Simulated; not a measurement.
# Sc3Ag3Sn3, a composed functional: a self-consistent calculation at fixed positions

Program: an electronic-structure code (development build), plane waves with its own PAW datasets. The cell is a crystal's, with a point defect. It was generated, and needn't be a real material.

## Input

Lengths are in Å, energies in eV and positions fractional. Keys for the starting density, mixing and convergence are left out.

```yaml
crystal:
  lattice:
    - [3.600087, 6.37428, -0.190735]
    - [-3.396304, 6.256625, 0.032732]
    - [-0.136914, -0.055891, 4.414491]
  atoms:
    - { symbol: Sc, position: [0.602418, 0.361208, 0.478496] }
    - { symbol: Sc, position: [0.429155, 0.987453, 0.483011] }
    - { symbol: Sc, position: [0.03706, 0.524843, 0.541156] }
    - { symbol: Ag, position: [0.220522, 0.733071, 0.964925] }
    - { symbol: Sn, position: [0.703787, 0.048094, 0.972721] }
    - { symbol: Ag, position: [0.053066, 0.197492, 0.025647] }
    - { symbol: Sn, position: [0.675957, 0.657418, 0.986665] }
    - { symbol: Sn, position: [0.337623, 0.344095, 0.020368] }
    - { symbol: Ag, position: [0.021007, 0.001541, 0.52204] }
kpoints:
  mp_grid: { grid: [3, 3, 4], shift: [0.5, 0.5, 0.0] }
magnetization:
  spin_polarized: false
scf:
  occupations: { method: fermi_dirac }
  lower_state_search: "off"
hamiltonian:
  pseudopotentials: { kind: paw }
  xc: { exchange: { slater: 0.49, pbe: 0.51 }, correlation: pbe }
basis:
  ecutwfc: 420
```

## Result

- Free energy: -46582.8507 eV per cell, -5175.8723 eV per atom (its zero depends on the PAW datasets)
- Energy extrapolated to zero smearing: -46582.7718 eV per cell
- Valence electrons: 132
- k-points at the start of the run: 19
- Spin: not polarised

Electrons near each atom are the smooth valence density's integral over a sphere (radii in Å: Sc 1.40, Ag 1.40, Sn 1.40). The spheres may overlap, only waves up to 11 Å⁻¹ are summed, and the values aren't ionic charges.

| Atom | Electrons |
|---|---|
| Sc 1 | 9.51 |
| Sc 2 | 9.45 |
| Sc 3 | 9.42 |
| Ag 4 | 18.23 |
| Sn 5 | 12.51 |
| Ag 6 | 18.14 |
| Sn 7 | 12.32 |
| Sn 8 | 12.80 |
| Ag 9 | 18.21 |

Long-wave Fourier components of the smooth valence density, as the integral over the cell of the density times exp(-iG·r), in electrons:

| h k l | d, Å | Re | Im |
|---|---|---|---|
| 1 1 0 | 6.311 | 14.7 | -1.07 |
| 1 0 0 | 6.195 | 14.2 | -13.2 |
| 0 1 0 | 6.030 | 13.0 | -7.81 |
| 0 0 1 | 4.407 | 22.4 | 4.51 |
| 1 0 -1 | 3.710 | -4.51 | -10.2 |
| 2 1 0 | 3.656 | 17.0 | -21.2 |
| 1 1 -1 | 3.654 | 0.10 | -2.10 |
| 0 1 1 | 3.632 | -15.6 | 2.57 |
| 1 1 1 | 3.574 | -7.03 | 3.89 |
| 1 2 0 | 3.554 | 13.6 | 0.10 |
| 1 -1 0 | 3.492 | 8.45 | 6.17 |
| 0 1 -1 | 3.488 | -0.82 | 1.17 |
| 1 0 1 | 3.483 | -4.30 | -3.13 |
| 2 2 0 | 3.156 | 5.72 | 8.86 |

This state isn't known to be the ground state.
